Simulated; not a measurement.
# P8As4, r2SCAN: a self-consistent calculation at fixed positions

Program: an electronic-structure code (development build), plane waves with its own PAW datasets. The cell is a slab in vacuum. It was generated, and needn't be a real material.

## Input

Lengths are in Å, energies in eV and positions fractional. Keys for the starting density, mixing and convergence are left out.

```yaml
crystal:
  lattice:
    - [7.234605, 0.0, 0.0]
    - [0.047901, -3.065395, 0.0]
    - [0.0, 0.0, 22.62570778]
  atoms:
    - { symbol: P, position: [0.35731, 0.99812, 0.45830362] }
    - { symbol: P, position: [0.113137, 0.479531, 0.62432115] }
    - { symbol: P, position: [0.358028, 0.474819, 0.37695688] }
    - { symbol: P, position: [0.061161, 0.895949, 0.52514358] }
    - { symbol: P, position: [0.774556, 0.420082, 0.45368359] }
    - { symbol: P, position: [0.496111, 0.943666, 0.62336348] }
    - { symbol: P, position: [0.925426, 0.947527, 0.37567886] }
    - { symbol: P, position: [0.641265, 0.417895, 0.53764703] }
    - { symbol: As, position: [0.608388, 0.957445, 0.38580139] }
    - { symbol: As, position: [0.317541, 0.424165, 0.55826884] }
    - { symbol: As, position: [0.086181, 0.53726, 0.43821404] }
    - { symbol: As, position: [0.831026, 0.986354, 0.60177205] }
kpoints:
  mp_grid: { grid: [3, 6, 1], shift: [0.5, 0.0, 0.0] }
magnetization:
  spin_polarized: false
scf:
  occupations: { method: fermi_dirac }
  lower_state_search: "off"
hamiltonian:
  pseudopotentials: { kind: paw }
  xc: r2scan
efield:
  axis: 3
  dipole_correction: true
  amplitude: -0.263
basis:
  ecutwfc: 500
```

## Result

- Free energy: -25518.3159 eV per cell, -2126.5263 eV per atom (its zero depends on the PAW datasets)
- Energy extrapolated to zero smearing: -25518.2251 eV per cell
- Valence electrons: 100
- k-points at the start of the run: 10
- Spin: not polarised

Electrons near each atom are the smooth valence density's integral over a sphere (radii in Å: P 1.39, As 1.40). The spheres may overlap, only waves up to 11 Å⁻¹ are summed, and the values aren't ionic charges.

| Atom | Electrons |
|---|---|
| P 1 | 4.84 |
| P 2 | 4.66 |
| P 3 | 4.78 |
| P 4 | 4.88 |
| P 5 | 5.03 |
| P 6 | 4.44 |
| P 7 | 4.76 |
| P 8 | 4.89 |
| As 9 | 14.52 |
| As 10 | 14.72 |
| As 11 | 14.84 |
| As 12 | 14.24 |

Long-wave Fourier components of the smooth valence density, as its integral over the cell times exp(-iG·r), in electrons:

| h k l | d, Å | Re | Im |
|---|---|---|---|
| 0 0 1 | 22.626 | -83.8 | -1.90 |
| 0 0 2 | 11.313 | 43.9 | 2.22 |
| 0 0 3 | 7.542 | -0.43 | -0.53 |
| 1 0 0 | 7.234 | 1.55 | -0.65 |
| 1 0 1 | 6.890 | -1.14 | 6.14 |
| 1 0 -1 | 6.890 | -3.56 | -0.80 |
| 1 0 2 | 6.094 | 2.54 | -11.3 |
| 1 0 -2 | 6.094 | 5.59 | -3.89 |
| 0 0 4 | 5.656 | -28.2 | -2.13 |
| 1 0 3 | 5.221 | -4.17 | 11.8 |
| 1 0 -3 | 5.221 | -6.06 | 13.2 |
| 0 0 5 | 4.525 | 35.5 | 3.98 |
| 1 0 4 | 4.456 | 3.77 | -5.71 |
| 1 0 -4 | 4.456 | 4.48 | -22.2 |

This state isn't known to be the ground state.
